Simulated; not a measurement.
# Cl6Pr2, PBE: a self-consistent calculation at fixed positions

Program: an electronic-structure code (development build), plane waves with its own PAW datasets. The cell is a known structure type with other elements put in, at an estimated volume. It was generated, and needn't be a real material.

## Input

Lengths are in Å, energies in eV and positions fractional. Keys for the starting density, mixing and convergence are left out.

```yaml
crystal:
  lattice:
    - [3.346355, 5.79605, 0.0]
    - [-3.346355, 5.79605, 0.0]
    - [0.0, -3.864034, 6.213265]
  atoms:
    - { symbol: Cl, position: [0.082, 0.4153, 0.246] }
    - { symbol: Cl, position: [0.7487, 0.082, 0.246] }
    - { symbol: Cl, position: [0.4153, 0.7487, 0.246] }
    - { symbol: Cl, position: [0.918, 0.5847, 0.754] }
    - { symbol: Cl, position: [0.2513, 0.918, 0.754] }
    - { symbol: Cl, position: [0.5847, 0.2513, 0.754] }
    - { symbol: Pr, position: [0.3333, 0.3333, 0.9999] }
    - { symbol: Pr, position: [0.6667, 0.6667, 0.0001] }
kpoints:
  mp_grid: { grid: [3, 3, 3], shift: [0.0, 0.0, 0.5] }
magnetization:
  spin_polarized: false
scf:
  occupations: { method: methfessel_paxton, width: 0.0546 }
  lower_state_search: "off"
hamiltonian:
  pseudopotentials: { kind: paw }
  xc: pbe
basis:
  ecutwfc: 420
```

## Result

- Free energy: -20361.6215 eV per cell, -2545.2027 eV per atom (its zero depends on the PAW datasets)
- Energy extrapolated to zero smearing: -20361.6151 eV per cell
- Valence electrons: 68
- k-points at the start of the run: 6
- Spin: not polarised

Electrons near each atom are the smooth valence density's integral over a sphere (radii in Å: Cl 1.28, Pr 1.40). The spheres may overlap, only waves up to 11 Å⁻¹ are summed, and the values aren't ionic charges.

| Atom | Electrons |
|---|---|
| Cl 1 | 6.24 |
| Cl 2 | 6.24 |
| Cl 3 | 6.24 |
| Cl 4 | 6.24 |
| Cl 5 | 6.24 |
| Cl 6 | 6.24 |
| Pr 7 | 10.43 |
| Pr 8 | 10.43 |

Long-wave Fourier components of the smooth valence density, as the integral over the cell of the density times exp(-iG·r), in electrons:

| h k l | d, Å | Re | Im |
|---|---|---|---|
| 0 0 1 | 6.213 | 21.3 | 0.00 |
| 1 1 -1 | 5.535 | -9.57 | 0.00 |
| 0 1 0 | 5.535 | -9.57 | 0.00 |
| 1 0 0 | 5.535 | -9.57 | 0.00 |
| 1 1 0 | 4.922 | -8.96 | 0.00 |
| 0 1 -1 | 4.922 | -8.96 | 0.00 |
| 1 0 -1 | 4.922 | -8.96 | 0.00 |
| 0 1 1 | 3.632 | -7.00 | 0.00 |
| 1 0 1 | 3.632 | -7.00 | 0.00 |
| 1 1 -2 | 3.632 | -7.00 | 0.00 |
| 2 1 -1 | 3.346 | 0.72 | 0.00 |
| 1 2 -1 | 3.346 | 0.72 | 0.00 |
| 1 -1 0 | 3.346 | 0.72 | 0.00 |
| 1 1 1 | 3.135 | -5.94 | 0.00 |

This state isn't known to be the ground state. Spin polarisation was switched off, and a magnetic state may lie much lower.
